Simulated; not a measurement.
# Y4C12, a composed functional: a self-consistent calculation at fixed positions

Program: an electronic-structure code (development build), plane waves with its own PAW datasets. The cell is a known structure type with other elements put in, at an estimated volume. It was generated, and needn't be a real material.

## Input

Lengths are in Å, energies in eV and positions fractional. Keys for the starting density, mixing and convergence are left out.

```yaml
crystal:
  lattice:
    - [5.999262, 0.0, 0.0]
    - [0.0, 6.468588, 0.0]
    - [0.0, 0.0, 4.148395]
  atoms:
    - { symbol: "Y", position: [0.366, 0.25, 0.059] }
    - { symbol: "Y", position: [0.134, 0.75, 0.559] }
    - { symbol: "Y", position: [0.866, 0.25, 0.441] }
    - { symbol: "Y", position: [0.634, 0.75, 0.941] }
    - { symbol: C, position: [0.165, 0.06, 0.363] }
    - { symbol: C, position: [0.335, 0.94, 0.863] }
    - { symbol: C, position: [0.665, 0.44, 0.137] }
    - { symbol: C, position: [0.835, 0.56, 0.637] }
    - { symbol: C, position: [0.835, 0.94, 0.637] }
    - { symbol: C, position: [0.665, 0.06, 0.137] }
    - { symbol: C, position: [0.335, 0.56, 0.863] }
    - { symbol: C, position: [0.165, 0.44, 0.363] }
    - { symbol: C, position: [0.528, 0.25, 0.601] }
    - { symbol: C, position: [0.972, 0.75, 0.101] }
    - { symbol: C, position: [0.028, 0.25, 0.899] }
    - { symbol: C, position: [0.472, 0.75, 0.399] }
kpoints:
  mp_grid: { grid: [3, 3, 4], shift: [0.5, 0.0, 0.5] }
magnetization:
  spin_polarized: false
scf:
  occupations: { method: gaussian, width: 0.0539 }
  lower_state_search: "off"
hamiltonian:
  pseudopotentials: { kind: paw }
  xc:
    exchange: { pbe: { weight: 1.0, kappa: 0.535, mu: 0.2727 } }
    correlation: pbe
basis:
  ecutwfc: 420
```

## Result

- Free energy: -18454.3683 eV per cell, -1153.3980 eV per atom (its zero depends on the PAW datasets)
- Energy extrapolated to zero smearing: -18454.3597 eV per cell
- Valence electrons: 92
- k-points at the start of the run: 8
- Spin: not polarised

Electrons near each atom are the smooth valence density's integral over a sphere (radii in Å: Y 1.40, C 1.06). The spheres may overlap, only waves up to 11 Å⁻¹ are summed, and the values aren't ionic charges.

| Atom | Electrons |
|---|---|
| Y 1 | 10.28 |
| Y 2 | 10.28 |
| Y 3 | 10.28 |
| Y 4 | 10.28 |
| C 5 | 3.52 |
| C 6 | 3.52 |
| C 7 | 3.52 |
| C 8 | 3.52 |
| C 9 | 3.52 |
| C 10 | 3.52 |
| C 11 | 3.52 |
| C 12 | 3.52 |
| C 13 | 3.47 |
| C 14 | 3.47 |
| C 15 | 3.47 |
| C 16 | 3.47 |

Long-wave Fourier components of the smooth valence density, as its integral over the cell times exp(-iG·r), in electrons:

| h k l | d, Å | Re | Im |
|---|---|---|---|
| 0 1 1 | 3.492 | -8.91 | 0.00 |
| 0 1 -1 | 3.492 | 8.91 | 0.00 |
| 1 0 1 | 3.412 | -14.2 | 0.00 |
| 1 0 -1 | 3.412 | -14.2 | 0.00 |
| 0 2 0 | 3.234 | -19.2 | 0.00 |
| 1 1 1 | 3.018 | -12.7 | 0.00 |
| 1 1 -1 | 3.018 | -12.7 | 0.00 |
| 1 -1 1 | 3.018 | 12.7 | 0.00 |
| 1 -1 -1 | 3.018 | 12.7 | 0.00 |
| 2 0 0 | 3.000 | -2.64 | 0.00 |
| 2 1 0 | 2.721 | 11.0 | 0.00 |
| 2 -1 0 | 2.721 | -11.0 | 0.00 |
| 2 0 1 | 2.431 | -1.86 | 0.00 |
| 2 0 -1 | 2.431 | 1.86 | 0.00 |

This state isn't known to be the ground state.
